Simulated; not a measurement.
# Am2Br2O2, r2SCAN: a self-consistent calculation at fixed positions

Program: an electronic-structure code (development build), plane waves with its own PAW datasets. The cell matches entry 1530991 of the Crystallography Open Database, at 1.019 times its volume per atom.

## Input

Lengths are in Å, energies in eV and positions fractional. Keys for the starting density, mixing and convergence are left out.

```yaml
crystal:
  lattice:
    - [4.006693, 0.0, 0.0]
    - [0.0, 4.006693, 0.0]
    - [0.0, 0.0, 7.691401]
  atoms:
    - { symbol: Am, position: [0.0, 0.5, 0.1789] }
    - { symbol: Am, position: [0.5, 0.0, 0.8211] }
    - { symbol: Br, position: [0.0, 0.5, 0.6183] }
    - { symbol: Br, position: [0.5, 0.0, 0.3817] }
    - { symbol: O, position: [0.0, 0.0, 0.0] }
    - { symbol: O, position: [0.5, 0.5, 0.0] }
kpoints:
  mp_grid: { grid: [5, 5, 3], shift: [0.0, 0.0, 0.5] }
magnetization:
  spin_polarized: false
scf:
  occupations: { method: fermi_dirac }
  lower_state_search: standard
hamiltonian:
  pseudopotentials: { kind: paw }
  xc: r2scan
basis:
  ecutwfc: 500
```

## Result

- Free energy: -37966.7580 eV per cell, -6327.7930 eV per atom (its zero depends on the PAW datasets)
- Energy extrapolated to zero smearing: -37966.7092 eV per cell
- Valence electrons: 60
- k-points at the start of the run: 38 (the crystal's symmetry wasn't imposed)
- Spin: not polarised

Electrons near each atom are the smooth valence density's integral over a sphere (radii in Å: Am 1.40, Br 1.40, O 0.95). The spheres may overlap, only waves up to 11 Å⁻¹ are summed, and the values aren't ionic charges.

| Atom | Electrons |
|---|---|
| Am 1 | 14.21 |
| Am 2 | 14.21 |
| Br 3 | 6.15 |
| Br 4 | 6.15 |
| O 5 | 5.67 |
| O 6 | 5.67 |

Long-wave Fourier components of the smooth valence density, as the integral over the cell of the density times exp(-iG·r), in electrons:

| h k l | d, Å | Re | Im |
|---|---|---|---|
| 0 0 1 | 7.691 | 15.5 | 0.00 |
| 0 0 2 | 3.846 | -2.47 | 0.00 |
| 0 1 1 | 3.553 | 0.00 | 13.1 |
| 0 1 -1 | 3.553 | 0.00 | -13.1 |
| 1 0 1 | 3.553 | 0.00 | -13.2 |
| 1 0 -1 | 3.553 | 0.00 | 13.1 |
| 1 1 0 | 2.833 | -12.5 | 0.00 |
| 1 -1 0 | 2.833 | -12.5 | 0.00 |
| 0 1 2 | 2.775 | 0.00 | 17.1 |
| 0 1 -2 | 2.775 | 0.00 | -17.1 |
| 1 0 2 | 2.775 | 0.00 | -17.1 |
| 1 0 -2 | 2.775 | 0.00 | 17.1 |
| 1 1 1 | 2.659 | 5.22 | -0.01 |
| 1 1 -1 | 2.659 | 5.22 | 0.00 |

This state isn't known to be the ground state.
